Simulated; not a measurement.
# Fe2S2, PBE +U: a self-consistent calculation at fixed positions

Program: an electronic-structure code (development build), plane waves with its own PAW datasets. The cell is a known structure type with other elements put in, at an estimated volume. It was generated, and needn't be a real material.

## Input

Lengths are in Å, energies in eV and positions fractional. Keys for the starting density, mixing and convergence are left out.

```yaml
crystal:
  lattice:
    - [2.76792284, 2.76792284, 0.0]
    - [-2.76792284, 2.76792284, 0.0]
    - [0.0, 0.0, 5.53584569]
  atoms:
    - { symbol: Fe, position: [0.0, 0.0, 0.0], spin: 4.0 }
    - { symbol: Fe, position: [0.5, 0.5, 0.5], spin: 4.0 }
    - { symbol: S, position: [0.5, 0.0, 0.25] }
    - { symbol: S, position: [0.0, 0.5, 0.75] }
kpoints:
  mp_grid: { grid: [5, 5, 3], shift: [0.0, 0.0, 0.0] }
magnetization:
  spin_polarized: true
scf:
  occupations: { method: gaussian, width: 0.0315 }
hamiltonian:
  pseudopotentials: { kind: paw }
  xc: pbe
  hubbard:
    projectors: all-electron-ortho-atomic
    sites: [{ species: Fe, l: d, u_eff: 6.03 }]
basis:
  ecutwfc: 420
```

## Result

- Free energy: -10762.8597 eV per cell, -2690.7149 eV per atom (its zero depends on the PAW datasets)
- Energy extrapolated to zero smearing: -10762.8597 eV per cell
- Valence electrons: 44
- k-points at the start of the run: 38 (the crystal's symmetry wasn't imposed)
- Spin: collinear
- Total spin moment of the cell: about 0.0 μB

Electrons near each atom are the smooth valence density's integral over a sphere (radii in Å: Fe 1.40, S 1.32). The spheres may overlap, only waves up to 11 Å⁻¹ are summed, and the values aren't ionic charges. The spin moments are the program's own, from other spheres that don't overlap.

| Atom | Electrons | Spin moment, μB |
|---|---|---|
| Fe 1 | 15.18 | -3.52 |
| Fe 2 | 15.18 | 3.52 |
| S 3 | 5.51 | 0.00 |
| S 4 | 5.51 | 0.00 |

Long-wave Fourier components of the smooth valence density, as the integral over the cell of the density times exp(-iG·r), in electrons:

| h k l | d, Å | Re | Im |
|---|---|---|---|
| 1 0 1 | 3.196 | 23.3 | 5.98 |
| 1 0 -1 | 3.196 | 23.3 | -5.98 |
| 0 1 1 | 3.196 | 23.3 | -5.98 |
| 0 1 -1 | 3.196 | 23.3 | 5.98 |
| 0 0 2 | 2.768 | 16.9 | 0.00 |
| 1 1 0 | 2.768 | 17.1 | 0.00 |
| 1 -1 0 | 2.768 | 17.1 | 0.00 |
| 1 1 1 | 2.476 | 0.16 | 0.00 |
| 1 1 -1 | 2.476 | 0.16 | 0.00 |
| 1 -1 1 | 2.476 | -0.16 | 0.00 |
| 1 -1 -1 | 2.476 | -0.16 | 0.00 |
| 1 1 2 | 1.957 | 17.8 | 0.00 |
| 1 1 -2 | 1.957 | 17.8 | 0.00 |
| 1 -1 2 | 1.957 | 17.8 | 0.00 |

This state isn't known to be the ground state.
